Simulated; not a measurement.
# P2Ho, PBE: a self-consistent calculation at fixed positions

Program: an electronic-structure code (development build), plane waves with its own PAW datasets. The cell is a known structure type with other elements put in, then strained and with its atoms displaced. It was generated, and needn't be a real material.

## Input

Lengths are in Å, energies in eV and positions fractional. Keys for the starting density, mixing and convergence are left out.

```yaml
crystal:
  lattice:
    - [0.09067, 3.179302, 3.099783]
    - [3.123067, 0.099334, 3.091119]
    - [3.123711, 3.171282, 0.09869]
  atoms:
    - { symbol: P, position: [0.255553, 0.258177, 0.287445] }
    - { symbol: P, position: [0.703778, 0.715709, 0.841158] }
    - { symbol: Ho, position: [0.04843, 0.035676, 0.940941] }
kpoints:
  mp_grid: { grid: [5, 5, 5], shift: [0.0, 0.0, 0.5] }
magnetization:
  spin_polarized: false
scf:
  occupations: { method: fermi_dirac }
  lower_state_search: "off"
hamiltonian:
  pseudopotentials: { kind: paw }
  xc: pbe
basis:
  ecutwfc: 420
```

## Result

- Free energy: -12828.3084 eV per cell, -4276.1028 eV per atom (its zero depends on the PAW datasets)
- Energy extrapolated to zero smearing: -12828.0850 eV per cell
- Valence electrons: 31
- k-points at the start of the run: 63
- Spin: not polarised

Electrons near each atom are the smooth valence density's integral over a sphere (radii in Å: P 1.39, Ho 1.40). The spheres may overlap, only waves up to 11 Å⁻¹ are summed, and the values aren't ionic charges.

| Atom | Electrons |
|---|---|
| P 1 | 4.57 |
| P 2 | 4.58 |
| Ho 3 | 19.54 |

Long-wave Fourier components of the smooth valence density, as its integral over the cell times exp(-iG·r), in electrons:

| h k l | d, Å | Re | Im |
|---|---|---|---|
| 1 1 1 | 3.671 | 15.8 | -2.54 |
| 1 0 0 | 3.530 | 13.6 | -4.66 |
| 0 1 0 | 3.518 | 14.0 | -3.43 |
| 0 0 1 | 3.517 | 14.7 | 5.23 |
| 1 0 1 | 3.123 | 10.3 | 2.01 |
| 0 1 1 | 3.076 | 10.1 | 3.27 |
| 1 1 0 | 3.044 | 8.41 | -7.78 |
| 1 1 2 | 2.224 | 11.4 | 1.46 |
| 2 1 1 | 2.218 | 10.6 | -4.75 |
| 1 2 1 | 2.195 | 10.8 | -4.00 |
| 1 -1 0 | 2.161 | 11.1 | -0.76 |
| 0 1 -1 | 2.144 | 9.22 | -5.15 |
| 1 0 -1 | 2.133 | 8.65 | -5.75 |
| 2 1 2 | 1.915 | 8.72 | -0.70 |

This state isn't known to be the ground state.
